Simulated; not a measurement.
# Pb2Mn2Rh4, PBE: a self-consistent calculation at fixed positions

Program: an electronic-structure code (development build), plane waves with its own PAW datasets. The cell is strained, with displaced atoms. It was generated, and needn't be a real material.

## Input

Lengths are in Å, energies in eV and positions fractional. Keys for the starting density, mixing and convergence are left out.

```yaml
crystal:
  lattice:
    - [-3.15017, 0.003105, 3.145676]
    - [3.104885, 0.019049, 3.100392]
    - [0.015945, 6.207342, 0.022154]
  atoms:
    - { symbol: Pb, position: [0.010581, 0.008615, 0.491682] }
    - { symbol: Pb, position: [0.498944, 0.480187, 0.015663] }
    - { symbol: Mn, position: [0.009192, 0.978677, 0.990695] }
    - { symbol: Mn, position: [0.51362, 0.480894, 0.495445] }
    - { symbol: Rh, position: [0.023242, 0.4994, 0.267413] }
    - { symbol: Rh, position: [0.517899, 0.006146, 0.750337] }
    - { symbol: Rh, position: [0.046974, 0.515192, 0.750921] }
    - { symbol: Rh, position: [0.53082, 0.00516, 0.243365] }
kpoints:
  mp_grid: { grid: [4, 4, 3], shift: [0.0, 0.5, 0.0] }
magnetization:
  spin_polarized: false
scf:
  occupations: { method: fermi_dirac }
  lower_state_search: "off"
hamiltonian:
  pseudopotentials: { kind: paw }
  xc: pbe
basis:
  ecutwfc: 420
```

## Result

- Free energy: -57218.3350 eV per cell, -7152.2919 eV per atom (its zero depends on the PAW datasets)
- Energy extrapolated to zero smearing: -57217.9843 eV per cell
- Valence electrons: 126
- k-points at the start of the run: 24
- Spin: not polarised

Electrons near each atom are the smooth valence density's integral over a sphere (radii in Å: Pb 1.40, Mn 1.40, Rh 1.40). The spheres may overlap, only waves up to 11 Å⁻¹ are summed, and the values aren't ionic charges.

| Atom | Electrons |
|---|---|
| Pb 1 | 12.44 |
| Pb 2 | 12.44 |
| Mn 3 | 14.50 |
| Mn 4 | 14.55 |
| Rh 5 | 16.49 |
| Rh 6 | 16.36 |
| Rh 7 | 16.39 |
| Rh 8 | 16.48 |

Long-wave Fourier components of the smooth valence density, as its integral over the cell times exp(-iG·r), in electrons:

| h k l | d, Å | Re | Im |
|---|---|---|---|
| 0 0 1 | 6.207 | -0.96 | -1.27 |
| 1 0 0 | 4.452 | -0.40 | -2.20 |
| 0 1 0 | 4.388 | 0.09 | -1.36 |
| 1 0 1 | 3.620 | 6.30 | 0.08 |
| 1 0 -1 | 3.615 | 0.67 | -1.75 |
| 0 1 1 | 3.598 | 5.64 | 3.67 |
| 0 1 -1 | 3.568 | 8.48 | 0.91 |
| 1 -1 0 | 3.127 | -7.42 | 1.23 |
| 1 1 0 | 3.123 | -6.25 | 11.3 |
| 0 0 2 | 3.104 | -7.40 | 2.83 |
| 1 -1 -1 | 2.799 | 0.19 | 0.13 |
| 1 1 1 | 2.798 | -1.14 | 1.85 |
| 1 -1 1 | 2.787 | 0.88 | -1.47 |
| 1 1 -1 | 2.782 | 2.20 | 2.36 |

This state isn't known to be the ground state.
